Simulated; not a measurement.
# LaO6N3, PBE: a self-consistent calculation at fixed positions

Program: an electronic-structure code (development build), plane waves with its own PAW datasets. The cell is a slab in vacuum. It was generated, and needn't be a real material.

## Input

Lengths are in Å, energies in eV and positions fractional. Keys for the starting density, mixing and convergence are left out.

```yaml
crystal:
  lattice:
    - [6.29123, 0.0, 0.0]
    - [-2.429329, -5.830436, 0.0]
    - [0.0, 0.0, 18.08121831]
  atoms:
    - { symbol: La, position: [0.162197, 0.127266, 0.51652273] }
    - { symbol: O, position: [0.798109, 0.802318, 0.56106398] }
    - { symbol: O, position: [0.108179, 0.519263, 0.48259525] }
    - { symbol: O, position: [0.519571, 0.105344, 0.48694369] }
    - { symbol: O, position: [0.507372, 0.472724, 0.57800161] }
    - { symbol: O, position: [0.049906, 0.791577, 0.42199839] }
    - { symbol: O, position: [0.780245, 0.025747, 0.427483] }
    - { symbol: "N", position: [0.643635, 0.636341, 0.54340476] }
    - { symbol: "N", position: [0.038924, 0.585557, 0.43536265] }
    - { symbol: "N", position: [0.542377, 0.01847, 0.43615534] }
kpoints:
  mp_grid: { grid: [3, 3, 1], shift: [0.5, 0.0, 0.0] }
magnetization:
  spin_polarized: false
scf:
  occupations: { method: fermi_dirac }
hamiltonian:
  pseudopotentials: { kind: paw }
  xc: pbe
basis:
  ecutwfc: 420
```

## Result

- Free energy: -10795.8228 eV per cell, -1079.5823 eV per atom (its zero depends on the PAW datasets)
- Energy extrapolated to zero smearing: -10795.8130 eV per cell
- Valence electrons: 62
- k-points at the start of the run: 5
- Spin: not polarised

Electrons near each atom are the smooth valence density's integral over a sphere (radii in Å: La 1.40, O 0.95, N 1.02). The spheres may overlap, only waves up to 11 Å⁻¹ are summed, and the values aren't ionic charges.

| Atom | Electrons |
|---|---|
| La 1 | 8.08 |
| O 2 | 6.14 |
| O 3 | 6.29 |
| O 4 | 6.32 |
| O 5 | 5.99 |
| O 6 | 5.84 |
| O 7 | 5.56 |
| N 8 | 6.42 |
| N 9 | 6.44 |
| N 10 | 6.02 |

Long-wave Fourier components of the smooth valence density, as its integral over the cell times exp(-iG·r), in electrons:

| h k l | d, Å | Re | Im |
|---|---|---|---|
| 0 0 1 | 18.081 | -57.5 | -3.18 |
| 0 0 2 | 9.041 | 45.2 | 5.48 |
| 0 0 3 | 6.027 | -28.7 | -6.31 |
| 0 1 0 | 5.830 | 5.23 | 5.67 |
| 1 0 0 | 5.807 | 2.70 | 3.70 |
| 0 1 1 | 5.549 | -4.12 | -9.90 |
| 0 1 -1 | 5.549 | -5.78 | 0.64 |
| 1 0 1 | 5.529 | -3.45 | -8.25 |
| 1 0 -1 | 5.529 | -1.51 | 2.53 |
| 1 -1 0 | 5.245 | 4.56 | -3.21 |
| 1 -1 1 | 5.037 | -3.50 | 13.4 |
| 1 -1 -1 | 5.037 | -4.36 | -7.66 |
| 0 1 2 | 4.900 | 2.96 | 10.8 |
| 0 1 -2 | 4.900 | 5.37 | -7.21 |

This state isn't known to be the ground state.
